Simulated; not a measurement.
# GeCe2, a composed functional: a self-consistent calculation at fixed positions

Program: an electronic-structure code (development build), plane waves with its own PAW datasets. The system is an isolated atom, molecule or cluster in a periodic box.

## Input

Lengths are in Å, energies in eV and positions fractional. Keys for the starting density, mixing and convergence are left out.

```yaml
crystal:
  lattice:
    - [11.421446, 0.0, 0.0]
    - [0.0, 11.421446, 0.0]
    - [0.0, 0.0, 11.421446]
  atoms:
    - { symbol: Ge, position: [0.5, 0.5, 0.5] }
    - { symbol: Ce, position: [0.31524829, 0.5, 0.672524431], spin: 1 }
    - { symbol: Ce, position: [0.5, 0.68475171, 0.672524431], spin: 1 }
kpoints:
  mp_grid: { grid: [1, 1, 1], shift: [0.0, 0.0, 0.0] }
magnetization:
  spin_polarized: true
scf:
  occupations: { method: fermi_dirac }
hamiltonian:
  pseudopotentials: { kind: paw }
  xc: { exchange: b88, correlation: pbe }
basis:
  ecutwfc: 420
```

## Result

- Free energy: -17500.6990 eV per cell, -5833.5663 eV per atom (its zero depends on the PAW datasets)
- Energy extrapolated to zero smearing: -17500.4771 eV per cell
- Valence electrons: 38
- k-points at the start of the run: 1
- Spin: collinear
- Total spin moment of the cell: about 4.2 μB

Electrons near each atom are the smooth valence density's integral over a sphere (radii in Å: Ge 1.40, Ce 1.40). The spheres may overlap, only waves up to 11 Å⁻¹ are summed, and the values aren't ionic charges. The spin moments are the program's own, from other spheres that don't overlap.

| Atom | Electrons | Spin moment, μB |
|---|---|---|
| Ge 1 | 12.70 | -0.21 |
| Ce 2 | 9.45 | 1.42 |
| Ce 3 | 9.45 | 1.42 |

Long-wave Fourier components of the smooth valence density, as its integral over the cell times exp(-iG·r), in electrons:

| h k l | d, Å | Re | Im |
|---|---|---|---|
| 0 0 1 | 11.421 | -24.1 | 19.2 |
| 0 1 0 | 11.421 | -29.3 | 10.1 |
| 1 0 0 | 11.421 | -29.3 | -10.1 |
| 0 1 1 | 8.076 | 11.9 | -16.9 |
| 0 1 -1 | 8.076 | 28.4 | 8.26 |
| 1 0 1 | 8.076 | 28.4 | -8.26 |
| 1 0 -1 | 8.076 | 11.9 | 16.9 |
| 1 1 0 | 8.076 | 22.0 | 0.00 |
| 1 -1 0 | 8.076 | 21.5 | 18.6 |
| 1 1 1 | 6.594 | -16.7 | 7.03 |
| 1 1 -1 | 6.594 | -16.7 | -7.03 |
| 1 -1 1 | 6.594 | -32.0 | -1.47 |
| 1 -1 -1 | 6.594 | -1.32 | -14.7 |
| 0 0 2 | 5.711 | 2.63 | -14.6 |

This state isn't known to be the ground state.
